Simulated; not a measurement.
# CdSi, PBE: a self-consistent calculation at fixed positions

Program: an electronic-structure code (development build), plane waves with its own PAW datasets. The cell is a known structure type with other elements put in, then strained and with its atoms displaced. It was generated, and needn't be a real material.

## Input

Lengths are in Å, energies in eV and positions fractional. Keys for the starting density, mixing and convergence are left out.

```yaml
crystal:
  lattice:
    - [3.465792, -0.042926, -0.041392]
    - [-0.042926, 3.29256, -0.01524]
    - [-0.041392, -0.01524, 3.417894]
  atoms:
    - { symbol: Cd, position: [0.976179, 0.927644, 0.023446] }
    - { symbol: Si, position: [0.558453, 0.575545, 0.53783] }
kpoints:
  mp_grid: { grid: [5, 6, 5], shift: [0.5, 0.0, 0.5] }
magnetization:
  spin_polarized: false
scf:
  occupations: { method: fermi_dirac }
  lower_state_search: "off"
hamiltonian:
  pseudopotentials: { kind: paw }
  xc: pbe
basis:
  ecutwfc: 420
```

## Result

- Free energy: -8888.7746 eV per cell, -4444.3873 eV per atom (its zero depends on the PAW datasets)
- Energy extrapolated to zero smearing: -8888.7561 eV per cell
- Valence electrons: 24
- k-points at the start of the run: 76
- Spin: not polarised

Electrons near each atom are the smooth valence density's integral over a sphere (radii in Å: Cd 1.40, Si 1.40). The spheres may overlap, only waves up to 11 Å⁻¹ are summed, and the values aren't ionic charges.

| Atom | Electrons |
|---|---|
| Cd 1 | 18.88 |
| Si 2 | 3.13 |

Long-wave Fourier components of the smooth valence density, as its integral over the cell times exp(-iG·r), in electrons:

| h k l | d, Å | Re | Im |
|---|---|---|---|
| 1 0 0 | 3.464 | 13.1 | 2.75 |
| 0 0 1 | 3.417 | 13.0 | -1.79 |
| 0 1 0 | 3.292 | 11.6 | 6.90 |
| 1 0 -1 | 2.463 | 11.4 | 3.32 |
| 1 -1 0 | 2.417 | 11.2 | -3.36 |
| 1 0 1 | 2.404 | 11.5 | -0.16 |
| 0 1 -1 | 2.382 | 9.53 | 6.24 |
| 0 1 1 | 2.359 | 10.8 | 3.15 |
| 1 1 0 | 2.356 | 9.26 | 6.06 |
| 1 -1 -1 | 1.983 | 8.99 | -1.44 |
| 1 -1 1 | 1.964 | 8.10 | -3.93 |
| 1 1 -1 | 1.961 | 6.57 | 6.13 |
| 1 1 1 | 1.919 | 7.87 | 3.81 |
| 2 0 0 | 1.732 | 7.10 | 2.30 |

This state isn't known to be the ground state.
